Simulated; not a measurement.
# GeCs2Te6, r2SCANh: a self-consistent calculation at fixed positions

Program: an electronic-structure code (development build), plane waves with its own PAW datasets. The cell is a known structure type with other elements put in, then strained and with its atoms displaced. It was generated, and needn't be a real material.

## Input

Lengths are in Å, energies in eV and positions fractional. Keys for the starting density, mixing and convergence are left out.

```yaml
crystal:
  lattice:
    - [-0.028208, 5.637374, 5.703062]
    - [5.525427, 0.02596, 5.648894]
    - [5.512904, 5.570683, 0.038483]
  atoms:
    - { symbol: Ge, position: [0.994568, 0.037658, 0.994299] }
    - { symbol: Cs, position: [0.269789, 0.240699, 0.232935] }
    - { symbol: Cs, position: [0.750419, 0.769799, 0.768885] }
    - { symbol: Te, position: [0.790965, 0.196652, 0.210938] }
    - { symbol: Te, position: [0.201711, 0.810219, 0.175744] }
    - { symbol: Te, position: [0.216263, 0.80502, 0.789409] }
    - { symbol: Te, position: [0.806517, 0.190423, 0.783484] }
    - { symbol: Te, position: [0.209744, 0.17201, 0.810496] }
    - { symbol: Te, position: [0.79043, 0.795741, 0.181294] }
kpoints:
  mp_grid: { grid: [2, 2, 2], shift: [0, 0, 0] }
magnetization:
  spin_polarized: false
scf:
  occupations: { method: fermi_dirac, width: 0.0662 }
hamiltonian:
  pseudopotentials: { kind: paw }
  xc: r2scanh
basis:
  ecutwfc: 500
```

## Result

The hybrid ran on the mesh above. Its free energy and density were then corrected to a 3×3×3 mesh, by adding the change that an r2SCAN run showed between the two meshes.

- Free energy: -57633.6200 eV per cell, -6403.7356 eV per atom (its zero depends on the PAW datasets)
- Valence electrons: 128
- k-points at the start of the run: 8
- Spin: not polarised

Electrons near each atom are the smooth valence density's integral over a sphere (radii in Å: Ge 1.40, Cs 1.40, Te 1.40). The spheres may overlap, only waves up to 11 Å⁻¹ are summed, and the values aren't ionic charges.

| Atom | Electrons |
|---|---|
| Ge 1 | 15.41 |
| Cs 2 | 6.70 |
| Cs 3 | 6.71 |
| Te 4 | 14.48 |
| Te 5 | 14.37 |
| Te 6 | 14.19 |
| Te 7 | 14.29 |
| Te 8 | 14.63 |
| Te 9 | 14.16 |

Long-wave Fourier components of the smooth valence density, as its integral over the cell times exp(-iG·r), in electrons:

| h k l | d, Å | Re | Im |
|---|---|---|---|
| 1 0 0 | 6.515 | 34.5 | 0.29 |
| 1 1 1 | 6.471 | 34.7 | -0.46 |
| 0 1 0 | 6.433 | 43.7 | -2.01 |
| 0 0 1 | 6.413 | 41.2 | 1.81 |
| 1 1 0 | 5.656 | 31.7 | -4.97 |
| 1 0 1 | 5.590 | 32.2 | -0.38 |
| 0 1 1 | 5.533 | 30.7 | 4.90 |
| 2 1 1 | 4.009 | 4.23 | -8.14 |
| 1 0 -1 | 3.961 | 4.32 | -3.10 |
| 1 2 1 | 3.950 | 5.92 | -6.91 |
| 1 -1 0 | 3.947 | 5.68 | 1.18 |
| 0 1 -1 | 3.944 | 9.36 | -2.28 |
| 1 1 2 | 3.918 | 5.05 | -2.56 |
| 2 1 0 | 3.421 | 2.69 | -3.75 |

This state isn't known to be the ground state.
